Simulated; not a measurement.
# Ba2Os2Ge2H2, PBE: a self-consistent calculation at fixed positions

Program: an electronic-structure code (development build), plane waves with its own PAW datasets. The cell is a known structure type with other elements put in, at an estimated volume. It was generated, and needn't be a real material.

## Input

Lengths are in Å, energies in eV and positions fractional. Keys for the starting density, mixing and convergence are left out.

```yaml
crystal:
  lattice:
    - [2.18434246, 3.78339048, 0.0]
    - [-4.36868492, 7.56678097, 0.0]
    - [0.0, 0.0, 5.24468577]
  atoms:
    - { symbol: Ba, position: [0.0, 0.0, 0.0] }
    - { symbol: Ba, position: [0.0, 0.5, 0.0] }
    - { symbol: Os, position: [0.66667, 0.33333, 0.5395] }
    - { symbol: Os, position: [0.66667, 0.83333, 0.5395] }
    - { symbol: Ge, position: [0.33333, 0.16667, 0.4551] }
    - { symbol: Ge, position: [0.33333, 0.66667, 0.4551] }
    - { symbol: H, position: [0.66667, 0.33333, 0.8703] }
    - { symbol: H, position: [0.66667, 0.83333, 0.8703] }
kpoints:
  mp_grid: { grid: [5, 3, 4], shift: [0.0, 0.0, 0.0] }
magnetization:
  spin_polarized: false
scf:
  occupations: { method: fermi_dirac }
hamiltonian:
  pseudopotentials: { kind: paw }
  xc: pbe
basis:
  ecutwfc: 420
```

## Result

- Free energy: -43290.6612 eV per cell, -5411.3326 eV per atom (its zero depends on the PAW datasets)
- Energy extrapolated to zero smearing: -43290.5644 eV per cell
- Valence electrons: 82
- k-points at the start of the run: 31
- Spin: not polarised

Electrons near each atom are the smooth valence density's integral over a sphere (radii in Å: Ba 1.40, Os 1.40, Ge 1.40, H 0.66). The spheres may overlap, only waves up to 11 Å⁻¹ are summed, and the values aren't ionic charges.

| Atom | Electrons |
|---|---|
| Ba 1 | 7.38 |
| Ba 2 | 7.38 |
| Os 3 | 14.77 |
| Os 4 | 14.77 |
| Ge 5 | 13.02 |
| Ge 6 | 13.02 |
| H 7 | 0.69 |
| H 8 | 0.69 |

Long-wave Fourier components of the smooth valence density, as its integral over the cell times exp(-iG·r), in electrons:

| h k l | d, Å | Re | Im |
|---|---|---|---|
| 0 0 1 | 5.245 | -34.4 | 1.04 |
| 0 2 0 | 3.783 | -12.9 | 1.90 |
| 1 2 0 | 3.783 | -12.9 | -1.89 |
| 1 0 0 | 3.783 | -12.9 | 1.88 |
| 0 2 1 | 3.068 | 15.4 | 1.52 |
| 0 2 -1 | 3.068 | 34.6 | 1.73 |
| 1 0 1 | 3.068 | 15.4 | 1.54 |
| 1 0 -1 | 3.068 | 34.6 | 1.74 |
| 1 2 1 | 3.068 | 34.6 | -1.73 |
| 1 2 -1 | 3.068 | 15.4 | -1.53 |
| 0 0 2 | 2.622 | 33.4 | 3.39 |
| 1 4 0 | 2.184 | 31.2 | 0.00 |
| 1 -2 0 | 2.184 | 31.2 | 0.00 |
| 2 2 0 | 2.184 | 31.2 | 0.00 |

This state isn't known to be the ground state.
